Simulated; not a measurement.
# AlC31, PBE: a self-consistent calculation at fixed positions

Program: an electronic-structure code (development build), plane waves with its own PAW datasets. The cell is a crystal's, with a point defect. It was generated, and needn't be a real material.

## Input

Lengths are in Å, energies in eV and positions fractional. Keys for the starting density, mixing and convergence are left out.

```yaml
crystal:
  lattice:
    - [-3.54863469, 3.54863469, 3.54863469]
    - [3.54863469, -3.54863469, 3.54863469]
    - [3.54863469, 3.54863469, -3.54863469]
  atoms:
    - { symbol: Al, position: [0.0, 0.0, 0.0] }
    - { symbol: C, position: [0.0, 0.25, 0.75] }
    - { symbol: C, position: [0.0, 0.5, 0.5] }
    - { symbol: C, position: [0.0, 0.75, 0.25] }
    - { symbol: C, position: [0.25, 0.0, 0.75] }
    - { symbol: C, position: [0.25, 0.25, 0.5] }
    - { symbol: C, position: [0.25, 0.5, 0.25] }
    - { symbol: C, position: [0.25, 0.75, 0.0] }
    - { symbol: C, position: [0.5, 0.0, 0.5] }
    - { symbol: C, position: [0.5, 0.25, 0.25] }
    - { symbol: C, position: [0.5, 0.5, 0.0] }
    - { symbol: C, position: [0.5, 0.75, 0.75] }
    - { symbol: C, position: [0.75, 0.0, 0.25] }
    - { symbol: C, position: [0.75, 0.25, 0.0] }
    - { symbol: C, position: [0.75, 0.5, 0.75] }
    - { symbol: C, position: [0.75, 0.75, 0.5] }
    - { symbol: C, position: [0.250474214, 0.250474214, 0.250474214], spin: 0.25 }
    - { symbol: C, position: [0.25, 0.5, 0.0] }
    - { symbol: C, position: [0.25, 0.75, 0.75] }
    - { symbol: C, position: [0.25, 0.0, 0.5] }
    - { symbol: C, position: [0.5, 0.25, 0.0] }
    - { symbol: C, position: [0.5, 0.5, 0.75] }
    - { symbol: C, position: [0.5, 0.75, 0.5] }
    - { symbol: C, position: [0.5, 0.0, 0.25] }
    - { symbol: C, position: [0.75, 0.25, 0.75] }
    - { symbol: C, position: [0.75, 0.5, 0.5] }
    - { symbol: C, position: [0.75, 0.75, 0.25] }
    - { symbol: C, position: [0.749525786, 0.0, 0.0], spin: 0.25 }
    - { symbol: C, position: [0.0, 0.25, 0.5] }
    - { symbol: C, position: [0.0, 0.5, 0.25] }
    - { symbol: C, position: [0.0, 0.749525786, 0.0], spin: 0.25 }
    - { symbol: C, position: [0.0, 0.0, 0.749525786], spin: 0.25 }
kpoints:
  mp_grid: { grid: [4, 4, 4], shift: [0.0, 0.0, 0.0] }
magnetization:
  spin_polarized: true
scf:
  occupations: { method: fermi_dirac }
hamiltonian:
  pseudopotentials: { kind: paw }
  xc: pbe
basis:
  ecutwfc: 420
```

## Result

- Free energy: -8297.4466 eV per cell, -259.2952 eV per atom (its zero depends on the PAW datasets)
- Energy extrapolated to zero smearing: -8297.4058 eV per cell
- Valence electrons: 127
- k-points at the start of the run: 8
- Spin: collinear, with every site's spin moment under 0.01 μB

Electrons near each atom are the smooth valence density's integral over a sphere (radii in Å: Al 1.40, C 1.06). The spheres may overlap, only waves up to 11 Å⁻¹ are summed, and the values aren't ionic charges.

| Atom | Electrons |
|---|---|
| Al 1 | 7.01 |
| C 2 | 4.74 |
| C 3 | 4.74 |
| C 4 | 4.74 |
| C 5 | 4.74 |
| C 6 | 4.74 |
| C 7 | 4.74 |
| C 8 | 4.74 |
| C 9 | 4.74 |
| C 10 | 4.74 |
| C 11 | 4.74 |
| C 12 | 4.74 |
| C 13 | 4.74 |
| C 14 | 4.74 |
| C 15 | 4.74 |
| C 16 | 4.74 |
| C 17 | 4.88 |
| C 18 | 4.74 |
| C 19 | 4.74 |
| C 20 | 4.74 |
| C 21 | 4.74 |
| C 22 | 4.74 |
| C 23 | 4.74 |
| C 24 | 4.74 |
| C 25 | 4.74 |
| C 26 | 4.74 |
| C 27 | 4.74 |
| C 28 | 4.88 |
| C 29 | 4.74 |
| C 30 | 4.74 |
| C 31 | 4.88 |
| C 32 | 4.88 |

Long-wave Fourier components of the smooth valence density, as its integral over the cell times exp(-iG·r), in electrons:

| h k l | d, Å | Re | Im |
|---|---|---|---|
| 0 0 1 | 5.019 | -1.26 | 0.00 |
| 0 1 0 | 5.019 | -1.26 | 0.00 |
| 0 1 -1 | 5.019 | -1.26 | 0.00 |
| 1 0 0 | 5.019 | -1.26 | 0.00 |
| 1 0 -1 | 5.019 | -1.26 | 0.00 |
| 1 -1 0 | 5.019 | -1.26 | 0.00 |
| 1 1 -1 | 3.549 | -1.51 | 0.00 |
| 1 -1 1 | 3.549 | -1.51 | 0.00 |
| 1 -1 -1 | 3.549 | -1.51 | 0.00 |
| 0 1 1 | 2.897 | -1.51 | 0.18 |
| 0 1 -2 | 2.897 | -1.51 | 0.18 |
| 0 2 -1 | 2.897 | -1.51 | -0.18 |
| 1 0 1 | 2.897 | -1.51 | 0.18 |
| 1 0 -2 | 2.897 | -1.51 | 0.18 |

This state isn't known to be the ground state.
